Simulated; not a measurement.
# Ba2YO6Re, PBE: a self-consistent calculation at fixed positions

Program: an electronic-structure code (development build), plane waves with its own PAW datasets. The cell is a slab in vacuum. It was generated, and needn't be a real material.

## Input

Lengths are in Å, energies in eV and positions fractional. Keys for the starting density, mixing and convergence are left out.

```yaml
crystal:
  lattice:
    - [5.756676, 0.0, 0.0]
    - [0.022591, 8.105399, 0.0]
    - [0.0, 0.0, 18.56478985]
  atoms:
    - { symbol: Ba, position: [0.891212, 0.624588, 0.539148] }
    - { symbol: Ba, position: [0.882333, 0.117328, 0.53342574] }
    - { symbol: "Y", position: [0.378865, 0.878296, 0.54214402] }
    - { symbol: O, position: [0.391221, 0.625564, 0.53579246] }
    - { symbol: O, position: [0.133353, 0.877136, 0.45785598] }
    - { symbol: O, position: [0.364751, 0.130446, 0.53192363] }
    - { symbol: O, position: [0.125782, 0.369301, 0.4644724] }
    - { symbol: O, position: [0.622507, 0.375042, 0.46159786] }
    - { symbol: O, position: [0.614891, 0.869767, 0.46409481] }
    - { symbol: Re, position: [0.372033, 0.380438, 0.54087338] }
kpoints:
  mp_grid: { grid: [3, 3, 1], shift: [0.5, 0.5, 0.0] }
magnetization:
  spin_polarized: false
scf:
  occupations: { method: fermi_dirac }
  lower_state_search: "off"
hamiltonian:
  pseudopotentials: { kind: paw }
  xc: pbe
efield:
  axis: 3
  dipole_correction: true
  amplitude: 0.172
basis:
  ecutwfc: 420
```

## Result

- Free energy: -30017.8920 eV per cell, -3001.7892 eV per atom (its zero depends on the PAW datasets)
- Energy extrapolated to zero smearing: -30017.7451 eV per cell
- Valence electrons: 82
- k-points at the start of the run: 5
- Spin: not polarised

Electrons near each atom are the smooth valence density's integral over a sphere (radii in Å: Ba 1.40, Y 1.40, O 0.95, Re 1.40). The spheres may overlap, only waves up to 11 Å⁻¹ are summed, and the values aren't ionic charges.

| Atom | Electrons |
|---|---|
| Ba 1 | 7.35 |
| Ba 2 | 7.36 |
| Y 3 | 9.70 |
| O 4 | 5.67 |
| O 5 | 5.46 |
| O 6 | 5.66 |
| O 7 | 5.46 |
| O 8 | 5.41 |
| O 9 | 5.51 |
| Re 10 | 13.60 |

Long-wave Fourier components of the smooth valence density, as its integral over the cell times exp(-iG·r), in electrons:

| h k l | d, Å | Re | Im |
|---|---|---|---|
| 0 0 1 | 18.565 | -78.2 | 7.35 |
| 0 0 2 | 9.282 | 67.8 | -13.0 |
| 0 1 0 | 8.105 | -2.65 | -2.43 |
| 0 1 1 | 7.428 | 3.01 | 1.15 |
| 0 1 -1 | 7.428 | 1.91 | 3.61 |
| 0 0 3 | 6.188 | -53.1 | 16.0 |
| 0 1 2 | 6.105 | -2.94 | -0.10 |
| 0 1 -2 | 6.105 | -1.00 | -4.45 |
| 1 0 0 | 5.757 | -13.0 | -14.2 |
| 1 0 1 | 5.498 | 15.7 | 10.4 |
| 1 0 -1 | 5.498 | 9.20 | 16.7 |
| 0 1 3 | 4.919 | 2.59 | -0.52 |
| 0 1 -3 | 4.919 | 0.12 | 4.86 |
| 1 0 2 | 4.892 | -17.1 | -5.94 |

This state isn't known to be the ground state.
